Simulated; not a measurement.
# CuCl2Ca2O2, r2SCAN +U: a self-consistent calculation at fixed positions

Program: an electronic-structure code (development build), plane waves with its own PAW datasets. The cell matches entry 1550295 of the Crystallography Open Database, at 1.034 times its volume per atom.

## Input

Lengths are in Å, energies in eV and positions fractional. Keys for the starting density, mixing and convergence are left out.

```yaml
crystal:
  lattice:
    - [-1.95573266, 1.95573266, 7.60050902]
    - [1.95573266, -1.95573266, 7.60050902]
    - [1.95573266, 1.95573266, -7.60050902]
  atoms:
    - { symbol: Cu, position: [0.5, 0.5, 0.0] }
    - { symbol: Cl, position: [0.31738, 0.31738, 0.0] }
    - { symbol: Cl, position: [0.68262, 0.68262, 0.0] }
    - { symbol: Ca, position: [0.10434, 0.10434, 0.0] }
    - { symbol: Ca, position: [0.89566, 0.89566, 0.0] }
    - { symbol: O, position: [0.5, 0.0, 0.5] }
    - { symbol: O, position: [0.0, 0.5, 0.5] }
kpoints:
  mp_grid: { grid: [5, 5, 6], shift: [0.5, 0.5, 0.5] }
magnetization:
  spin_polarized: true
scf:
  occupations: { method: fermi_dirac }
hamiltonian:
  pseudopotentials: { kind: paw }
  xc: r2scan
  hubbard:
    projectors: all-electron-ortho-atomic
    sites: [{ species: Cu, l: d, u_eff: 4.13 }]
basis:
  ecutwfc: 500
```

## Result

- Free energy: -13589.0285 eV per cell, -1941.2898 eV per atom (its zero depends on the PAW datasets)
- Energy extrapolated to zero smearing: -13589.0207 eV per cell
- Valence electrons: 65
- k-points at the start of the run: 45
- Spin: collinear
- Total spin moment of the cell: about 0.8 μB

Electrons near each atom are the smooth valence density's integral over a sphere (radii in Å: Cu 1.40, Cl 1.28, Ca 1.40, O 0.95). The spheres may overlap, only waves up to 11 Å⁻¹ are summed, and the values aren't ionic charges. The spin moments are the program's own, from other spheres that don't overlap.

| Atom | Electrons | Spin moment, μB |
|---|---|---|
| Cu 1 | 19.07 | 0.62 |
| Cl 2 | 6.26 | 0.00 |
| Cl 3 | 6.26 | 0.00 |
| Ca 4 | 8.42 | 0.00 |
| Ca 5 | 8.42 | 0.00 |
| O 6 | 5.73 | 0.10 |
| O 7 | 5.73 | 0.10 |

Eigenvalues of the Hubbard occupation matrices (spin up; spin down):

- Cu 1 3d: 0.97 0.98 1.00 1.00 1.00; 0.41 0.98 1.00 1.00 1.00

Long-wave Fourier components of the smooth valence density, as its integral over the cell times exp(-iG·r), in electrons:

| h k l | d, Å | Re | Im |
|---|---|---|---|
| 1 1 -1 | 7.601 | 25.8 | 0.00 |
| 2 2 -2 | 3.800 | 13.5 | 0.00 |
| 0 1 0 | 3.788 | -9.07 | 0.00 |
| 0 1 -1 | 3.788 | -9.07 | 0.00 |
| 1 0 0 | 3.788 | -9.07 | 0.00 |
| 1 0 -1 | 3.788 | -9.07 | 0.00 |
| 1 2 -2 | 3.096 | -11.9 | 0.00 |
| 1 2 -1 | 3.096 | -11.9 | 0.00 |
| 2 1 -2 | 3.096 | -11.9 | 0.00 |
| 2 1 -1 | 3.096 | -11.9 | 0.00 |
| 0 0 1 | 2.766 | 22.0 | 0.00 |
| 1 -1 0 | 2.766 | 22.0 | 0.00 |
| 0 2 -1 | 2.599 | 4.18 | 0.00 |
| 1 1 0 | 2.599 | 4.18 | 0.00 |

This state isn't known to be the ground state.
